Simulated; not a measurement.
# NH2, r2SCAN: a self-consistent calculation at fixed positions

Program: an electronic-structure code (development build), plane waves with its own PAW datasets. The system is an isolated atom, molecule or cluster in a periodic box.

## Input

Lengths are in Å, energies in eV and positions fractional. Keys for the starting density, mixing and convergence are left out.

```yaml
crystal:
  lattice:
    - [9.287018, 0.0, 0.0]
    - [0.0, 8.192121, 0.0]
    - [0.0, 0.0, 8.147118]
  atoms:
    - { symbol: "N", position: [0.495171895, 0.491399528, 0.537472599], spin: 1.0 }
    - { symbol: H, position: [0.42717308, 0.554456827, 0.462527401] }
    - { symbol: H, position: [0.57282692, 0.445543173, 0.463315596] }
kpoints:
  mp_grid: { grid: [1, 1, 1], shift: [0.0, 0.0, 0.0] }
magnetization:
  spin_polarized: true
scf:
  occupations: { method: fermi_dirac }
hamiltonian:
  pseudopotentials: { kind: paw }
  xc: r2scan
basis:
  ecutwfc: 500
```

## Result

- Free energy: -415.2256 eV per cell, -138.4085 eV per atom (its zero depends on the PAW datasets)
- Energy extrapolated to zero smearing: -415.2256 eV per cell
- Valence electrons: 7
- k-points at the start of the run: 1
- Spin: collinear
- Total spin moment of the cell: about 1.0 μB

Electrons near each atom are the smooth valence density's integral over a sphere (radii in Å: N 1.02, H 0.66). The spheres may overlap, only waves up to 11 Å⁻¹ are summed, and the values aren't ionic charges. The spin moments are the program's own, from other spheres that don't overlap.

| Atom | Electrons | Spin moment, μB |
|---|---|---|
| N 1 | 4.99 | 0.24 |
| H 2 | 0.97 | -0.01 |
| H 3 | 0.98 | -0.01 |

Long-wave Fourier components of the smooth valence density, as its integral over the cell times exp(-iG·r), in electrons:

| h k l | d, Å | Re | Im |
|---|---|---|---|
| 1 0 0 | 9.287 | -6.53 | -0.16 |
| 0 1 0 | 8.192 | -6.49 | -0.28 |
| 0 0 1 | 8.147 | -6.33 | 0.90 |
| 1 1 0 | 6.144 | 6.26 | 0.42 |
| 1 -1 0 | 6.144 | 5.87 | -0.12 |
| 1 0 1 | 6.125 | 5.95 | -0.74 |
| 1 0 -1 | 6.125 | 5.87 | 1.03 |
| 0 1 1 | 5.777 | 5.97 | -0.60 |
| 0 1 -1 | 5.777 | 5.81 | 1.11 |
| 1 1 1 | 4.905 | -5.80 | 0.41 |
| 1 1 -1 | 4.905 | -5.57 | -1.17 |
| 1 -1 1 | 4.905 | -5.29 | 0.98 |
| 1 -1 -1 | 4.905 | -5.36 | -0.77 |
| 2 0 0 | 4.644 | 5.31 | 0.28 |

This state isn't known to be the ground state.
